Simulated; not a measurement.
# Zr2Au, a composed functional: a self-consistent calculation at fixed positions

Program: an electronic-structure code (development build), plane waves with its own PAW datasets. The cell is a known structure type with other elements put in, at an estimated volume. It was generated, and needn't be a real material.

## Input

Lengths are in Å, energies in eV and positions fractional. Keys for the starting density, mixing and convergence are left out.

```yaml
crystal:
  lattice:
    - [0.0, 3.128334, 0.0]
    - [3.128334, 0.0, 0.0]
    - [1.564167, 1.564167, -5.618636]
  atoms:
    - { symbol: Zr, position: [0.34, 0.34, 0.32] }
    - { symbol: Zr, position: [0.66, 0.66, 0.68] }
    - { symbol: Au, position: [0.0, 0.0, 0.0] }
kpoints:
  mp_grid: { grid: [4, 4, 2], shift: [0, 0, 0] }
magnetization:
  spin_polarized: false
scf:
  occupations: { method: gaussian, width: 0.1747 }
hamiltonian:
  pseudopotentials: { kind: paw }
  xc:
    exchange: pbe
    correlation: pbe
    exx: { coeff: 0.424, omega: 0.296 }
basis:
  ecutwfc: 420
```

## Result

The hybrid ran on the mesh above. Its free energy and density were then corrected to a 6×6×3 mesh, by adding the change that a PBE run showed between the two meshes.

- Free energy: -21530.4577 eV per cell, -7176.8192 eV per atom (its zero depends on the PAW datasets)
- Valence electrons: 43
- k-points at the start of the run: 14
- Spin: not polarised

Electrons near each atom are the smooth valence density's integral over a sphere (radii in Å: Zr 1.40, Au 1.40). The spheres may overlap, only waves up to 11 Å⁻¹ are summed, and the values aren't ionic charges.

| Atom | Electrons |
|---|---|
| Zr 1 | 10.18 |
| Zr 2 | 10.18 |
| Au 3 | 18.23 |

Long-wave Fourier components of the smooth valence density, as its integral over the cell times exp(-iG·r), in electrons:

| h k l | d, Å | Re | Im |
|---|---|---|---|
| 0 0 1 | 5.619 | 8.17 | 0.00 |
| 0 1 0 | 3.014 | 5.49 | 0.00 |
| 0 1 1 | 3.014 | 5.49 | 0.00 |
| 1 0 0 | 3.014 | 5.49 | 0.00 |
| 1 0 1 | 3.014 | 5.49 | 0.00 |
| 0 0 2 | 2.809 | 4.26 | 0.00 |
| 0 1 2 | 2.401 | 17.7 | 0.00 |
| 0 1 -1 | 2.401 | 17.8 | 0.00 |
| 1 0 2 | 2.401 | 17.7 | 0.00 |
| 1 0 -1 | 2.401 | 17.8 | 0.00 |
| 1 1 1 | 2.212 | 15.8 | 0.00 |
| 1 -1 0 | 2.212 | 15.8 | 0.00 |
| 1 1 0 | 2.058 | 4.61 | 0.00 |
| 1 1 2 | 2.058 | 4.62 | 0.00 |

This state isn't known to be the ground state.
